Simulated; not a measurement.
# BrSi3Pd, a composed functional: a self-consistent calculation at fixed positions

Program: an electronic-structure code (development build), plane waves with its own PAW datasets. The cell is a known structure type with other elements put in, then strained and with its atoms displaced. It was generated, and needn't be a real material.

## Input

Lengths are in Å, energies in eV and positions fractional. Keys for the starting density, mixing and convergence are left out.

```yaml
crystal:
  lattice:
    - [-0.025362, 4.559036, 0.033598]
    - [4.547379, -0.025362, -0.058294]
    - [2.335114, 2.224126, -5.803513]
  atoms:
    - { symbol: Br, position: [0.704667, 0.720435, 0.714135] }
    - { symbol: Si, position: [0.767562, 0.221798, 0.531054] }
    - { symbol: Si, position: [0.2269, 0.730424, 0.540781] }
    - { symbol: Pd, position: [0.956857, 0.01962, 0.026377] }
    - { symbol: Si, position: [0.368506, 0.395828, 0.178879] }
kpoints:
  mp_grid: { grid: [4, 4, 3], shift: [0.5, 0.5, 0.0] }
magnetization:
  spin_polarized: false
scf:
  occupations: { method: fermi_dirac, width: 0.0328 }
  lower_state_search: "off"
hamiltonian:
  pseudopotentials: { kind: paw }
  xc:
    exchange: { pbe: { weight: 1.0, kappa: 0.648, mu: 0.2398 } }
    correlation: pbesol
basis:
  ecutwfc: 420
```

## Result

- Free energy: -11702.5747 eV per cell, -2340.5149 eV per atom (its zero depends on the PAW datasets)
- Energy extrapolated to zero smearing: -11702.5701 eV per cell
- Valence electrons: 37
- k-points at the start of the run: 24
- Spin: not polarised

Electrons near each atom are the smooth valence density's integral over a sphere (radii in Å: Br 1.40, Si 1.40, Pd 1.40). The spheres may overlap, only waves up to 11 Å⁻¹ are summed, and the values aren't ionic charges.

| Atom | Electrons |
|---|---|
| Br 1 | 6.44 |
| Si 2 | 3.22 |
| Si 3 | 3.01 |
| Pd 4 | 16.91 |
| Si 5 | 2.73 |

Long-wave Fourier components of the smooth valence density, as its integral over the cell times exp(-iG·r), in electrons:

| h k l | d, Å | Re | Im |
|---|---|---|---|
| 0 0 1 | 5.789 | 10.3 | 1.31 |
| 0 1 1 | 4.269 | 7.77 | -4.89 |
| 1 0 0 | 4.263 | 11.8 | 6.51 |
| 1 0 1 | 4.221 | 8.20 | 0.07 |
| 0 1 0 | 4.195 | 11.9 | 1.16 |
| 1 -1 0 | 3.236 | 13.3 | 5.61 |
| 1 1 1 | 3.202 | 12.9 | -2.10 |
| 0 1 2 | 2.980 | 12.3 | -6.46 |
| 1 0 -1 | 2.967 | 13.3 | 4.12 |
| 1 0 2 | 2.925 | 13.2 | -1.81 |
| 0 1 -1 | 2.906 | 14.2 | -0.43 |
| 0 0 2 | 2.895 | 9.45 | -6.37 |
| 1 -1 -1 | 2.860 | 11.1 | 4.37 |
| 1 1 2 | 2.811 | 14.5 | -1.10 |

This state isn't known to be the ground state.
